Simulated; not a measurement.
# Ca2H2Cl2, r2SCAN: a self-consistent calculation at fixed positions

Program: an electronic-structure code (development build), plane waves with its own PAW datasets. The cell is strained, with displaced atoms. It was generated, and needn't be a real material.

## Input

Lengths are in Å, energies in eV and positions fractional. Keys for the starting density, mixing and convergence are left out.

```yaml
crystal:
  lattice:
    - [3.779767, -0.00965, 0.02771]
    - [-0.00965, 3.801283, 0.022128]
    - [0.049368, 0.039423, 6.787145]
  atoms:
    - { symbol: Ca, position: [0.960888, 0.505845, 0.148232] }
    - { symbol: Ca, position: [0.459374, 0.033546, 0.8454] }
    - { symbol: H, position: [0.992901, 0.014565, 0.977615] }
    - { symbol: H, position: [0.539158, 0.50284, 0.006353] }
    - { symbol: Cl, position: [0.987632, 0.5337, 0.680441] }
    - { symbol: Cl, position: [0.507014, 0.96658, 0.304943] }
kpoints:
  mp_grid: { grid: [5, 5, 3], shift: [0.5, 0.0, 0.5] }
magnetization:
  spin_polarized: false
scf:
  occupations: { method: gaussian, width: 0.253 }
  lower_state_search: "off"
hamiltonian:
  pseudopotentials: { kind: paw }
  xc: r2scan
basis:
  ecutwfc: 500
```

## Result

- Free energy: -5851.8247 eV per cell, -975.3041 eV per atom (its zero depends on the PAW datasets)
- Energy extrapolated to zero smearing: -5851.8247 eV per cell
- Valence electrons: 36
- k-points at the start of the run: 38
- Spin: not polarised

Electrons near each atom are the smooth valence density's integral over a sphere (radii in Å: Ca 1.40, H 0.66, Cl 1.28). The spheres may overlap, only waves up to 11 Å⁻¹ are summed, and the values aren't ionic charges.

| Atom | Electrons |
|---|---|
| Ca 1 | 8.57 |
| Ca 2 | 8.54 |
| H 3 | 0.75 |
| H 4 | 0.75 |
| Cl 5 | 6.27 |
| Cl 6 | 6.28 |

Long-wave Fourier components of the smooth valence density, as its integral over the cell times exp(-iG·r), in electrons:

| h k l | d, Å | Re | Im |
|---|---|---|---|
| 0 0 1 | 6.786 | 7.27 | 0.09 |
| 0 1 0 | 3.801 | -0.15 | 0.73 |
| 1 0 0 | 3.779 | 0.04 | 0.78 |
| 0 0 2 | 3.393 | -8.03 | -0.53 |
| 0 1 1 | 3.333 | 1.34 | 1.26 |
| 1 0 1 | 3.323 | 2.22 | -1.83 |
| 0 1 -1 | 3.300 | -1.22 | -3.89 |
| 1 0 -1 | 3.281 | -2.46 | 2.02 |
| 1 -1 0 | 2.687 | -13.6 | -3.85 |
| 1 1 0 | 2.673 | -14.3 | -1.59 |
| 0 1 2 | 2.546 | 0.52 | 12.4 |
| 1 0 2 | 2.543 | 3.03 | -12.3 |
| 0 1 -2 | 2.517 | -1.88 | -13.3 |
| 1 0 -2 | 2.507 | -1.63 | 12.2 |

This state isn't known to be the ground state.
